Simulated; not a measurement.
# S4GeHgCu2, r2SCAN: a self-consistent calculation at fixed positions

Program: an electronic-structure code (development build), plane waves with its own PAW datasets. The cell is strained, with displaced atoms. It was generated, and needn't be a real material.

## Input

Lengths are in Å, energies in eV and positions fractional. Keys for the starting density, mixing and convergence are left out.

```yaml
crystal:
  lattice:
    - [-0.158328, 5.550769, 0.02559]
    - [5.517622, -0.158328, 0.077337]
    - [2.605356, 2.671638, -5.361862]
  atoms:
    - { symbol: S, position: [0.381748, 0.385646, 0.795593] }
    - { symbol: S, position: [0.630948, 0.106474, 0.28774] }
    - { symbol: S, position: [0.870016, 0.874699, 0.727245] }
    - { symbol: S, position: [0.134046, 0.572899, 0.307312] }
    - { symbol: Ge, position: [0.489796, 0.455195, 0.988441] }
    - { symbol: Hg, position: [0.93976, 0.044213, 0.959893] }
    - { symbol: Cu, position: [0.701341, 0.285363, 0.514215] }
    - { symbol: Cu, position: [0.249597, 0.755083, 0.4974] }
kpoints:
  mp_grid: { grid: [4, 4, 4], shift: [0.0, 0.5, 0.0] }
magnetization:
  spin_polarized: false
scf:
  occupations: { method: fermi_dirac }
  lower_state_search: "off"
hamiltonian:
  pseudopotentials: { kind: paw }
  xc: r2scan
basis:
  ecutwfc: 500
```

## Result

- Free energy: -35014.7556 eV per cell, -4376.8444 eV per atom (its zero depends on the PAW datasets)
- Energy extrapolated to zero smearing: -35014.7526 eV per cell
- Valence electrons: 96
- k-points at the start of the run: 32
- Spin: not polarised

Electrons near each atom are the smooth valence density's integral over a sphere (radii in Å: S 1.32, Ge 1.40, Hg 1.40, Cu 1.40). The spheres may overlap, only waves up to 11 Å⁻¹ are summed, and the values aren't ionic charges.

| Atom | Electrons |
|---|---|
| S 1 | 6.17 |
| S 2 | 5.50 |
| S 3 | 5.50 |
| S 4 | 5.39 |
| Ge 5 | 13.62 |
| Hg 6 | 18.84 |
| Cu 7 | 18.68 |
| Cu 8 | 18.75 |

Long-wave Fourier components of the smooth valence density, as the integral over the cell of the density times exp(-iG·r), in electrons:

| h k l | d, Å | Re | Im |
|---|---|---|---|
| 0 0 1 | 5.412 | -8.16 | 6.40 |
| 0 1 0 | 4.967 | 0.57 | -7.89 |
| 1 0 0 | 4.955 | -1.78 | 4.66 |
| 1 0 1 | 4.913 | 2.92 | 7.60 |
| 0 1 1 | 4.855 | 8.38 | -6.26 |
| 1 -1 0 | 4.025 | -7.26 | 0.33 |
| 1 1 1 | 3.800 | -8.05 | 9.60 |
| 1 -1 1 | 3.250 | 50.1 | 26.9 |
| 1 -1 -1 | 3.210 | 49.6 | -0.29 |
| 1 1 0 | 3.150 | 51.1 | 16.7 |
| 1 1 2 | 3.072 | 45.2 | 0.85 |
| 0 1 -1 | 3.058 | 2.89 | -9.41 |
| 1 0 -1 | 3.038 | 7.83 | 2.30 |
| 1 0 2 | 3.010 | -0.56 | 5.66 |

This state isn't known to be the ground state.
